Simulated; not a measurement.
# Ag2Se4Cr2, PBE: a self-consistent calculation at fixed positions

Program: an electronic-structure code (development build), plane waves with its own PAW datasets. The cell is a known structure type with other elements put in, then strained and with its atoms displaced. It was generated, and needn't be a real material.

## Input

Lengths are in Å, energies in eV and positions fractional. Keys for the starting density, mixing and convergence are left out.

```yaml
crystal:
  lattice:
    - [0.049444, 6.065798, -0.046978]
    - [5.955366, 0.049444, -0.037334]
    - [3.036097, 3.100017, -5.433895]
  atoms:
    - { symbol: Ag, position: [0.997442, 0.994495, 0.998781] }
    - { symbol: Ag, position: [0.751828, 0.251723, 0.509275] }
    - { symbol: Se, position: [0.37974, 0.387752, 0.754606] }
    - { symbol: Se, position: [0.614509, 0.140592, 0.235398] }
    - { symbol: Se, position: [0.887931, 0.854994, 0.746748] }
    - { symbol: Se, position: [0.144802, 0.614796, 0.254389] }
    - { symbol: Cr, position: [0.499601, 0.499652, 0.001905] }
    - { symbol: Cr, position: [0.265617, 0.765502, 0.488372] }
kpoints:
  mp_grid: { grid: [4, 4, 4], shift: [0.0, 0.0, 0.0] }
magnetization:
  spin_polarized: false
scf:
  occupations: { method: fermi_dirac }
  lower_state_search: "off"
hamiltonian:
  pseudopotentials: { kind: paw }
  xc: pbe
basis:
  ecutwfc: 420
```

## Result

- Free energy: -43812.3698 eV per cell, -5476.5462 eV per atom (its zero depends on the PAW datasets)
- Energy extrapolated to zero smearing: -43812.1759 eV per cell
- Valence electrons: 130
- k-points at the start of the run: 36
- Spin: not polarised

Electrons near each atom are the smooth valence density's integral over a sphere (radii in Å: Ag 1.40, Se 1.40, Cr 1.40). The spheres may overlap, only waves up to 11 Å⁻¹ are summed, and the values aren't ionic charges.

| Atom | Electrons |
|---|---|
| Ag 1 | 18.10 |
| Ag 2 | 18.12 |
| Se 3 | 15.09 |
| Se 4 | 15.13 |
| Se 5 | 15.11 |
| Se 6 | 15.10 |
| Cr 7 | 13.28 |
| Cr 8 | 13.18 |

Long-wave Fourier components of the smooth valence density, as its integral over the cell times exp(-iG·r), in electrons:

| h k l | d, Å | Re | Im |
|---|---|---|---|
| 0 0 1 | 5.391 | 1.08 | 0.12 |
| 1 0 1 | 5.321 | 0.52 | -0.82 |
| 1 0 0 | 5.251 | 1.96 | 2.33 |
| 0 1 1 | 5.240 | 2.33 | 3.03 |
| 0 1 0 | 5.185 | 1.67 | -3.50 |
| 1 1 1 | 4.284 | 0.19 | 4.01 |
| 1 -1 0 | 4.215 | 0.12 | -1.97 |
| 1 1 2 | 3.387 | 46.6 | -48.0 |
| 1 -1 1 | 3.324 | 48.2 | 45.1 |
| 1 1 0 | 3.322 | 48.4 | 44.7 |
| 1 -1 -1 | 3.317 | 44.0 | -45.9 |
| 1 0 2 | 3.113 | 9.08 | 7.00 |
| 0 1 2 | 3.094 | 3.12 | -5.39 |
| 1 0 -1 | 3.071 | 5.27 | -4.89 |

This state isn't known to be the ground state.
